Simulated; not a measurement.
# Cs2InPdCl6, PBE: a self-consistent calculation at fixed positions

Program: an electronic-structure code (development build), plane waves with its own PAW datasets. The cell is a known structure type with other elements put in, then strained and with its atoms displaced. It was generated, and needn't be a real material.

## Input

Lengths are in Å, energies in eV and positions fractional. Keys for the starting density, mixing and convergence are left out.

```yaml
crystal:
  lattice:
    - [0.102947, 5.203464, 5.120695]
    - [5.286663, 0.11596, 5.107682]
    - [5.419026, 5.322815, -0.016404]
  atoms:
    - { symbol: Cs, position: [0.23905, 0.212912, 0.241513] }
    - { symbol: Cs, position: [0.705352, 0.79308, 0.775517] }
    - { symbol: In, position: [0.983393, 0.002911, 0.009443] }
    - { symbol: Pd, position: [0.474509, 0.53529, 0.467532] }
    - { symbol: Cl, position: [0.783085, 0.276809, 0.211934] }
    - { symbol: Cl, position: [0.244803, 0.757995, 0.24386] }
    - { symbol: Cl, position: [0.214197, 0.748978, 0.780099] }
    - { symbol: Cl, position: [0.712268, 0.232632, 0.792686] }
    - { symbol: Cl, position: [0.264464, 0.221983, 0.777653] }
    - { symbol: Cl, position: [0.778583, 0.780719, 0.242858] }
kpoints:
  mp_grid: { grid: [3, 3, 3], shift: [0.0, 0.5, 0.5] }
magnetization:
  spin_polarized: false
scf:
  occupations: { method: fermi_dirac }
  lower_state_search: "off"
hamiltonian:
  pseudopotentials: { kind: paw }
  xc: pbe
basis:
  ecutwfc: 420
```

## Result

- Free energy: -30400.8019 eV per cell, -3040.0802 eV per atom (its zero depends on the PAW datasets)
- Energy extrapolated to zero smearing: -30400.7263 eV per cell
- Valence electrons: 91
- k-points at the start of the run: 14
- Spin: not polarised

Electrons near each atom are the smooth valence density's integral over a sphere (radii in Å: Cs 1.40, In 1.40, Pd 1.40, Cl 1.28). The spheres may overlap, only waves up to 11 Å⁻¹ are summed, and the values aren't ionic charges.

| Atom | Electrons |
|---|---|
| Cs 1 | 6.70 |
| Cs 2 | 6.70 |
| In 3 | 11.57 |
| Pd 4 | 16.96 |
| Cl 5 | 6.23 |
| Cl 6 | 6.29 |
| Cl 7 | 6.21 |
| Cl 8 | 6.22 |
| Cl 9 | 6.22 |
| Cl 10 | 6.35 |

Long-wave Fourier components of the smooth valence density, as its integral over the cell times exp(-iG·r), in electrons:

| h k l | d, Å | Re | Im |
|---|---|---|---|
| 0 0 1 | 6.114 | 2.40 | -4.13 |
| 1 1 1 | 6.088 | -8.19 | -2.58 |
| 1 0 0 | 5.934 | -4.36 | -1.88 |
| 0 1 0 | 5.915 | 0.69 | 3.28 |
| 0 1 1 | 5.297 | 25.7 | -1.42 |
| 1 0 1 | 5.201 | 23.8 | 2.42 |
| 1 1 0 | 5.122 | 24.6 | 0.72 |
| 1 1 2 | 3.797 | 20.3 | 3.08 |
| 1 0 -1 | 3.693 | 21.3 | 5.62 |
| 1 2 1 | 3.672 | 20.9 | 3.32 |
| 0 1 -1 | 3.651 | 20.3 | -7.46 |
| 2 1 1 | 3.649 | 20.6 | 8.37 |
| 1 -1 0 | 3.631 | 19.5 | 4.66 |
| 0 1 2 | 3.224 | -7.93 | -3.30 |

This state isn't known to be the ground state.
